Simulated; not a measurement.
# Cr2O4H2, PBE: a self-consistent calculation at fixed positions

Program: an electronic-structure code (development build), plane waves with its own PAW datasets. The cell is strained, with displaced atoms. It was generated, and needn't be a real material.

## Input

Lengths are in Å, energies in eV and positions fractional. Keys for the starting density, mixing and convergence are left out.

```yaml
crystal:
  lattice:
    - [4.925542, -0.077672, -0.018692]
    - [-0.069049, 4.323594, 0.191763]
    - [-0.011366, 0.131162, 3.024127]
  atoms:
    - { symbol: Cr, position: [0.006533, 0.231439, 0.003413] }
    - { symbol: Cr, position: [0.498202, 0.75637, 0.503335] }
    - { symbol: O, position: [0.320069, 0.479136, 0.000155] }
    - { symbol: O, position: [0.818817, 0.50936, 0.509245] }
    - { symbol: O, position: [0.625896, 0.993895, 0.006211] }
    - { symbol: O, position: [0.113926, 0.99828, 0.504171] }
    - { symbol: H, position: [0.504912, 0.191689, 0.999914] }
    - { symbol: H, position: [0.005726, 0.806037, 0.499681] }
kpoints:
  mp_grid: { grid: [4, 4, 6], shift: [0.5, 0.0, 0.0] }
magnetization:
  spin_polarized: false
scf:
  occupations: { method: fermi_dirac }
  lower_state_search: "off"
hamiltonian:
  pseudopotentials: { kind: paw }
  xc: pbe
basis:
  ecutwfc: 420
```

## Result

- Free energy: -9056.2680 eV per cell, -1132.0335 eV per atom (its zero depends on the PAW datasets)
- Energy extrapolated to zero smearing: -9056.1150 eV per cell
- Valence electrons: 54
- k-points at the start of the run: 48
- Spin: not polarised

Electrons near each atom are the smooth valence density's integral over a sphere (radii in Å: Cr 1.40, O 0.95, H 0.66). The spheres may overlap, only waves up to 11 Å⁻¹ are summed, and the values aren't ionic charges.

| Atom | Electrons |
|---|---|
| Cr 1 | 14.26 |
| Cr 2 | 14.06 |
| O 3 | 5.69 |
| O 4 | 5.65 |
| O 5 | 5.90 |
| O 6 | 5.97 |
| H 7 | 0.88 |
| H 8 | 1.08 |

Long-wave Fourier components of the smooth valence density, as the integral over the cell of the density times exp(-iG·r), in electrons:

| h k l | d, Å | Re | Im |
|---|---|---|---|
| 1 0 0 | 4.924 | 0.24 | -0.28 |
| 0 1 0 | 4.310 | 2.16 | -0.05 |
| 1 -1 0 | 3.294 | 2.17 | 18.4 |
| 1 1 0 | 3.194 | -0.15 | -17.8 |
| 0 0 1 | 3.015 | -0.02 | 0.21 |
| 0 1 1 | 2.579 | 0.28 | -18.5 |
| 1 0 -1 | 2.578 | 6.72 | -1.94 |
| 1 0 1 | 2.565 | 6.62 | -2.06 |
| 2 0 0 | 2.462 | 12.5 | -2.39 |
| 0 1 -1 | 2.375 | 0.94 | -16.7 |
| 1 -1 -1 | 2.307 | -0.97 | 11.2 |
| 1 1 1 | 2.263 | -1.75 | 11.2 |
| 2 -1 0 | 2.167 | 6.52 | -12.1 |
| 0 2 0 | 2.155 | -1.41 | -0.29 |

This state isn't known to be the ground state. Spin polarisation was switched off, and a magnetic state may lie much lower.
